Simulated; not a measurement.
# Ge8Pd8, PBE: a self-consistent calculation at fixed positions

Program: an electronic-structure code (development build), plane waves with its own PAW datasets. The cell matches entry 1541126 of the Crystallography Open Database, at 1.026 times its volume per atom.

## Input

Lengths are in Å, energies in eV and positions fractional. Keys for the starting density, mixing and convergence are left out.

```yaml
crystal:
  lattice:
    - [5.83204157, 3.51112707, 0.0]
    - [5.83204157, -3.51112707, 0.0]
    - [0.0, 0.0, 6.31316987]
  atoms:
    - { symbol: Ge, position: [0.22, 0.97, 0.575] }
    - { symbol: Ge, position: [0.72, 0.47, 0.575] }
    - { symbol: Ge, position: [0.03, 0.28, 0.075] }
    - { symbol: Ge, position: [0.53, 0.78, 0.075] }
    - { symbol: Ge, position: [0.47, 0.22, 0.925] }
    - { symbol: Ge, position: [0.97, 0.72, 0.925] }
    - { symbol: Ge, position: [0.28, 0.53, 0.425] }
    - { symbol: Ge, position: [0.78, 0.03, 0.425] }
    - { symbol: Pd, position: [0.1275, 0.8775, 0.188] }
    - { symbol: Pd, position: [0.6275, 0.3775, 0.188] }
    - { symbol: Pd, position: [0.1225, 0.3725, 0.688] }
    - { symbol: Pd, position: [0.6225, 0.8725, 0.688] }
    - { symbol: Pd, position: [0.3775, 0.1275, 0.312] }
    - { symbol: Pd, position: [0.8775, 0.6275, 0.312] }
    - { symbol: Pd, position: [0.3725, 0.6225, 0.812] }
    - { symbol: Pd, position: [0.8725, 0.1225, 0.812] }
kpoints:
  mp_grid: { grid: [3, 3, 3], shift: [0.0, 0.0, 0.0] }
magnetization:
  spin_polarized: false
scf:
  occupations: { method: fermi_dirac }
hamiltonian:
  pseudopotentials: { kind: paw }
  xc: pbe
basis:
  ecutwfc: 420
```

## Result

- Free energy: -90149.9001 eV per cell, -5634.3688 eV per atom (its zero depends on the PAW datasets)
- Energy extrapolated to zero smearing: -90149.8287 eV per cell
- Valence electrons: 256
- k-points at the start of the run: 8
- Spin: not polarised

Electrons near each atom are the smooth valence density's integral over a sphere (radii in Å: Ge 1.40, Pd 1.40). The spheres may overlap, only waves up to 11 Å⁻¹ are summed, and the values aren't ionic charges.

| Atom | Electrons |
|---|---|
| Ge 1 | 13.02 |
| Ge 2 | 13.02 |
| Ge 3 | 13.02 |
| Ge 4 | 13.02 |
| Ge 5 | 13.02 |
| Ge 6 | 13.02 |
| Ge 7 | 13.02 |
| Ge 8 | 13.02 |
| Pd 9 | 17.52 |
| Pd 10 | 17.52 |
| Pd 11 | 17.52 |
| Pd 12 | 17.52 |
| Pd 13 | 17.52 |
| Pd 14 | 17.52 |
| Pd 15 | 17.52 |
| Pd 16 | 17.52 |

Long-wave Fourier components of the smooth valence density, as its integral over the cell times exp(-iG·r), in electrons:

| h k l | d, Å | Re | Im |
|---|---|---|---|
| 1 1 1 | 4.284 | 13.9 | 0.00 |
| 1 1 -1 | 4.284 | 13.9 | 0.00 |
| 0 0 2 | 3.157 | -22.4 | 0.00 |
| 1 -1 1 | 3.068 | -52.2 | 0.00 |
| 1 -1 -1 | 3.068 | 52.2 | 0.00 |
| 2 2 0 | 2.916 | 35.6 | 0.00 |
| 1 1 2 | 2.776 | -57.1 | 0.00 |
| 1 1 -2 | 2.776 | 57.1 | 0.00 |
| 0 2 1 | 2.716 | -59.1 | 0.00 |
| 0 2 -1 | 2.716 | -59.1 | 0.00 |
| 2 0 1 | 2.716 | 59.1 | 0.00 |
| 2 0 -1 | 2.716 | 59.1 | 0.00 |
| 2 2 1 | 2.647 | 17.4 | 0.00 |
| 2 2 -1 | 2.647 | -17.4 | 0.00 |

This state isn't known to be the ground state.
